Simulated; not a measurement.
# Bi4Cd4Sr4, r2SCAN: a self-consistent calculation at fixed positions

Program: an electronic-structure code (development build), plane waves with its own PAW datasets. The cell is a known structure type with other elements put in, then strained and with its atoms displaced. It was generated, and needn't be a real material.

## Input

Lengths are in Å, energies in eV and positions fractional. Keys for the starting density, mixing and convergence are left out.

```yaml
crystal:
  lattice:
    - [7.730451, -0.246426, -0.245855]
    - [-0.14566, 4.626209, 0.043158]
    - [-0.280373, 0.083264, 9.028496]
  atoms:
    - { symbol: Bi, position: [0.275943, 0.281869, 0.379639] }
    - { symbol: Bi, position: [0.208103, 0.746225, 0.88642] }
    - { symbol: Bi, position: [0.779527, 0.263217, 0.105276] }
    - { symbol: Bi, position: [0.727195, 0.720596, 0.633103] }
    - { symbol: Cd, position: [0.162373, 0.242066, 0.073869] }
    - { symbol: Cd, position: [0.381274, 0.720457, 0.583303] }
    - { symbol: Cd, position: [0.672579, 0.298513, 0.426388] }
    - { symbol: Cd, position: [0.862526, 0.76649, 0.93466] }
    - { symbol: Sr, position: [0.018808, 0.242928, 0.636497] }
    - { symbol: Sr, position: [0.489959, 0.761599, 0.17423] }
    - { symbol: Sr, position: [0.538236, 0.2754, 0.818198] }
    - { symbol: Sr, position: [0.951459, 0.742518, 0.308673] }
kpoints:
  mp_grid: { grid: [3, 4, 2], shift: [0.5, 0.0, 0.0] }
magnetization:
  spin_polarized: false
scf:
  occupations: { method: fermi_dirac }
  lower_state_search: "off"
hamiltonian:
  pseudopotentials: { kind: paw }
  xc: r2scan
basis:
  ecutwfc: 500
```

## Result

- Free energy: -96941.4395 eV per cell, -8078.4533 eV per atom (its zero depends on the PAW datasets)
- Energy extrapolated to zero smearing: -96941.3626 eV per cell
- Valence electrons: 180
- k-points at the start of the run: 14
- Spin: not polarised

Electrons near each atom are the smooth valence density's integral over a sphere (radii in Å: Bi 1.40, Cd 1.40, Sr 1.40). The spheres may overlap, only waves up to 11 Å⁻¹ are summed, and the values aren't ionic charges.

| Atom | Electrons |
|---|---|
| Bi 1 | 13.07 |
| Bi 2 | 13.07 |
| Bi 3 | 13.15 |
| Bi 4 | 13.19 |
| Cd 5 | 18.84 |
| Cd 6 | 18.88 |
| Cd 7 | 18.90 |
| Cd 8 | 18.91 |
| Sr 9 | 8.12 |
| Sr 10 | 8.09 |
| Sr 11 | 8.14 |
| Sr 12 | 8.13 |

Long-wave Fourier components of the smooth valence density, as its integral over the cell times exp(-iG·r), in electrons:

| h k l | d, Å | Re | Im |
|---|---|---|---|
| 0 0 1 | 9.014 | 1.71 | 0.04 |
| 1 0 0 | 7.708 | 1.15 | 5.46 |
| 1 0 -1 | 6.046 | 30.9 | -0.55 |
| 1 0 1 | 5.687 | 29.5 | -5.84 |
| 0 1 0 | 4.619 | -11.6 | 0.46 |
| 0 0 2 | 4.507 | 28.9 | -4.51 |
| 0 1 1 | 4.137 | -23.7 | 3.26 |
| 0 1 -1 | 4.085 | 45.0 | 2.21 |
| 1 -1 0 | 4.076 | 8.92 | -0.61 |
| 1 0 -2 | 4.000 | 8.37 | -3.42 |
| 1 1 0 | 3.857 | 4.49 | -4.29 |
| 2 0 0 | 3.854 | -32.4 | 3.19 |
| 1 0 2 | 3.790 | 0.69 | 4.59 |
| 1 -1 -1 | 3.780 | 11.0 | -5.07 |

This state isn't known to be the ground state.
